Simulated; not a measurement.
# Ge6Mn6Tb, PBE: a self-consistent calculation at fixed positions

Program: an electronic-structure code (development build), plane waves with its own PAW datasets. The cell is a known structure type with other elements put in, at an estimated volume. It was generated, and needn't be a real material.

## Input

Lengths are in Å, energies in eV and positions fractional. Keys for the starting density, mixing and convergence are left out.

```yaml
crystal:
  lattice:
    - [2.648852, 4.587943, 0.0]
    - [-2.648852, 4.587943, 0.0]
    - [0.0, 0.0, 8.26909]
  atoms:
    - { symbol: Ge, position: [0.0, 0.0, 0.159] }
    - { symbol: Ge, position: [0.0, 0.0, 0.841] }
    - { symbol: Ge, position: [0.3333, 0.3334, 0.0] }
    - { symbol: Ge, position: [0.6666, 0.6667, 0.0] }
    - { symbol: Mn, position: [0.5, 0.5, 0.25] }
    - { symbol: Mn, position: [0.5, 0.0, 0.25] }
    - { symbol: Mn, position: [0.0, 0.5, 0.25] }
    - { symbol: Mn, position: [0.0, 0.5, 0.75] }
    - { symbol: Mn, position: [0.5, 0.0, 0.75] }
    - { symbol: Mn, position: [0.5, 0.5, 0.75] }
    - { symbol: Tb, position: [0.0, 0.0, 0.5] }
    - { symbol: Ge, position: [0.3333, 0.3334, 0.5] }
    - { symbol: Ge, position: [0.6666, 0.6667, 0.5] }
kpoints:
  mp_grid: { grid: [4, 4, 2], shift: [0.0, 0.0, 0.5] }
magnetization:
  spin_polarized: false
scf:
  occupations: { method: fermi_dirac }
  lower_state_search: "off"
hamiltonian:
  pseudopotentials: { kind: paw }
  xc: pbe
basis:
  ecutwfc: 420
```

## Result

- Free energy: -59103.1019 eV per cell, -4546.3925 eV per atom (its zero depends on the PAW datasets)
- Energy extrapolated to zero smearing: -59102.3514 eV per cell
- Valence electrons: 193
- k-points at the start of the run: 7
- Spin: not polarised

Electrons near each atom are the smooth valence density's integral over a sphere (radii in Å: Ge 1.40, Mn 1.40, Tb 1.40). The spheres may overlap, only waves up to 11 Å⁻¹ are summed, and the values aren't ionic charges.

| Atom | Electrons |
|---|---|
| Ge 1 | 12.93 |
| Ge 2 | 12.93 |
| Ge 3 | 13.03 |
| Ge 4 | 13.03 |
| Mn 5 | 14.67 |
| Mn 6 | 14.67 |
| Mn 7 | 14.67 |
| Mn 8 | 14.67 |
| Mn 9 | 14.67 |
| Mn 10 | 14.67 |
| Tb 11 | 16.97 |
| Ge 12 | 13.16 |
| Ge 13 | 13.16 |

Long-wave Fourier components of the smooth valence density, as its integral over the cell times exp(-iG·r), in electrons:

| h k l | d, Å | Re | Im |
|---|---|---|---|
| 0 0 1 | 8.269 | -3.30 | 0.00 |
| 0 1 0 | 4.588 | -10.3 | 0.01 |
| 1 0 0 | 4.588 | -10.3 | -0.01 |
| 1 1 0 | 4.588 | -10.3 | 0.00 |
| 0 0 2 | 4.135 | -23.4 | 0.00 |
| 0 1 1 | 4.012 | -1.98 | 0.00 |
| 0 1 -1 | 4.012 | -1.98 | 0.00 |
| 1 0 1 | 4.012 | -1.98 | 0.00 |
| 1 0 -1 | 4.012 | -1.98 | 0.00 |
| 1 1 1 | 4.012 | -1.98 | 0.00 |
| 1 1 -1 | 4.012 | -1.98 | 0.00 |
| 0 1 2 | 3.071 | 5.31 | 0.01 |
| 0 1 -2 | 3.071 | 5.31 | 0.01 |
| 1 0 2 | 3.071 | 5.31 | -0.01 |

This state isn't known to be the ground state.
